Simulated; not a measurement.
# Si2Ag2, r2SCAN: a self-consistent calculation at fixed positions

Program: an electronic-structure code (development build), plane waves with its own PAW datasets. The cell is a crystal's, with a point defect. It was generated, and needn't be a real material.

## Input

Lengths are in Å, energies in eV and positions fractional. Keys for the starting density, mixing and convergence are left out.

```yaml
crystal:
  lattice:
    - [0.006281, 4.085082, 0.002664]
    - [4.12093, 0.006281, -0.017216]
    - [2.085678, 2.042266, -5.232909]
  atoms:
    - { symbol: Si, position: [0.430119, 0.456625, 0.223541] }
    - { symbol: Si, position: [0.597635, 0.647282, 0.803363] }
    - { symbol: Ag, position: [0.71393, 0.252286, 0.538466] }
    - { symbol: Ag, position: [0.23685, 0.734529, 0.525015] }
kpoints:
  mp_grid: { grid: [5, 5, 4], shift: [0.0, 0.5, 0.5] }
magnetization:
  spin_polarized: false
scf:
  occupations: { method: fermi_dirac, width: 0.0368 }
  lower_state_search: "off"
hamiltonian:
  pseudopotentials: { kind: paw }
  xc: r2scan
basis:
  ecutwfc: 500
```

## Result

- Free energy: -16483.4287 eV per cell, -4120.8572 eV per atom (its zero depends on the PAW datasets)
- Energy extrapolated to zero smearing: -16483.4236 eV per cell
- Valence electrons: 46
- k-points at the start of the run: 50
- Spin: not polarised

Electrons near each atom are the smooth valence density's integral over a sphere (radii in Å: Si 1.40, Ag 1.40). The spheres may overlap, only waves up to 11 Å⁻¹ are summed, and the values aren't ionic charges.

| Atom | Electrons |
|---|---|
| Si 1 | 3.39 |
| Si 2 | 3.52 |
| Ag 3 | 18.28 |
| Ag 4 | 18.28 |

Long-wave Fourier components of the smooth valence density, as its integral over the cell times exp(-iG·r), in electrons:

| h k l | d, Å | Re | Im |
|---|---|---|---|
| 0 0 1 | 5.226 | -30.7 | 6.38 |
| 0 1 1 | 3.845 | 0.39 | 0.60 |
| 0 1 0 | 3.823 | -4.37 | 0.87 |
| 1 0 0 | 3.806 | -5.09 | -0.05 |
| 1 0 1 | 3.803 | -1.53 | 0.37 |
| 1 1 1 | 2.906 | -22.9 | -0.88 |
| 1 -1 0 | 2.897 | -22.3 | -2.28 |
| 0 1 2 | 2.671 | -2.54 | 0.80 |
| 1 0 -1 | 2.652 | 2.82 | 0.91 |
| 0 1 -1 | 2.649 | 0.72 | -0.04 |
| 1 0 2 | 2.649 | 0.88 | -0.27 |
| 0 0 2 | 2.613 | 19.7 | -8.54 |
| 1 1 2 | 2.545 | 21.5 | -4.42 |
| 1 -1 -1 | 2.541 | 20.9 | 6.74 |

This state isn't known to be the ground state.
